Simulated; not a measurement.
# MgZnAg2, PBE: a self-consistent calculation at fixed positions

Program: an electronic-structure code (development build), plane waves with its own PAW datasets. The cell is strained, with displaced atoms. It was generated, and needn't be a real material.

## Input

Lengths are in Å, energies in eV and positions fractional. Keys for the starting density, mixing and convergence are left out.

```yaml
crystal:
  lattice:
    - [0.053429, 3.078441, 3.116785]
    - [3.21786, -0.040622, 3.210836]
    - [3.184073, 3.138704, -0.006834]
  atoms:
    - { symbol: Mg, position: [0.982126, 0.009265, 0.994601] }
    - { symbol: Zn, position: [0.498061, 0.508332, 0.497393] }
    - { symbol: Ag, position: [0.249745, 0.265204, 0.262214] }
    - { symbol: Ag, position: [0.746805, 0.767281, 0.735662] }
kpoints:
  mp_grid: { grid: [5, 5, 5], shift: [0.0, 0.0, 0.0] }
magnetization:
  spin_polarized: false
scf:
  occupations: { method: fermi_dirac }
  lower_state_search: "off"
hamiltonian:
  pseudopotentials: { kind: paw }
  xc: pbe
basis:
  ecutwfc: 420
```

## Result

- Free energy: -20424.4184 eV per cell, -5106.1046 eV per atom (its zero depends on the PAW datasets)
- Energy extrapolated to zero smearing: -20424.3989 eV per cell
- Valence electrons: 60
- k-points at the start of the run: 63
- Spin: not polarised

Electrons near each atom are the smooth valence density's integral over a sphere (radii in Å: Mg 1.40, Zn 1.40, Ag 1.40). The spheres may overlap, only waves up to 11 Å⁻¹ are summed, and the values aren't ionic charges.

| Atom | Electrons |
|---|---|
| Mg 1 | 9.24 |
| Zn 2 | 11.37 |
| Ag 3 | 18.22 |
| Ag 4 | 18.21 |

Long-wave Fourier components of the smooth valence density, as its integral over the cell times exp(-iG·r), in electrons:

| h k l | d, Å | Re | Im |
|---|---|---|---|
| 0 1 0 | 3.709 | -1.41 | 0.02 |
| 0 0 1 | 3.658 | -3.98 | 0.10 |
| 1 1 1 | 3.646 | 0.84 | 0.70 |
| 1 0 0 | 3.565 | -1.88 | 0.75 |
| 0 1 1 | 3.173 | -10.1 | 2.01 |
| 1 1 0 | 3.165 | -10.2 | 2.45 |
| 1 0 1 | 3.128 | -10.1 | 0.86 |
| 1 2 1 | 2.273 | 32.2 | -3.95 |
| 0 1 -1 | 2.261 | 32.3 | -3.14 |
| 1 1 2 | 2.235 | 31.8 | -0.78 |
| 1 -1 0 | 2.220 | 31.7 | 3.61 |
| 1 0 -1 | 2.211 | 31.7 | 0.52 |
| 2 1 1 | 2.190 | 31.3 | -0.24 |
| 1 2 0 | 1.938 | -0.60 | 0.56 |

This state isn't known to be the ground state.
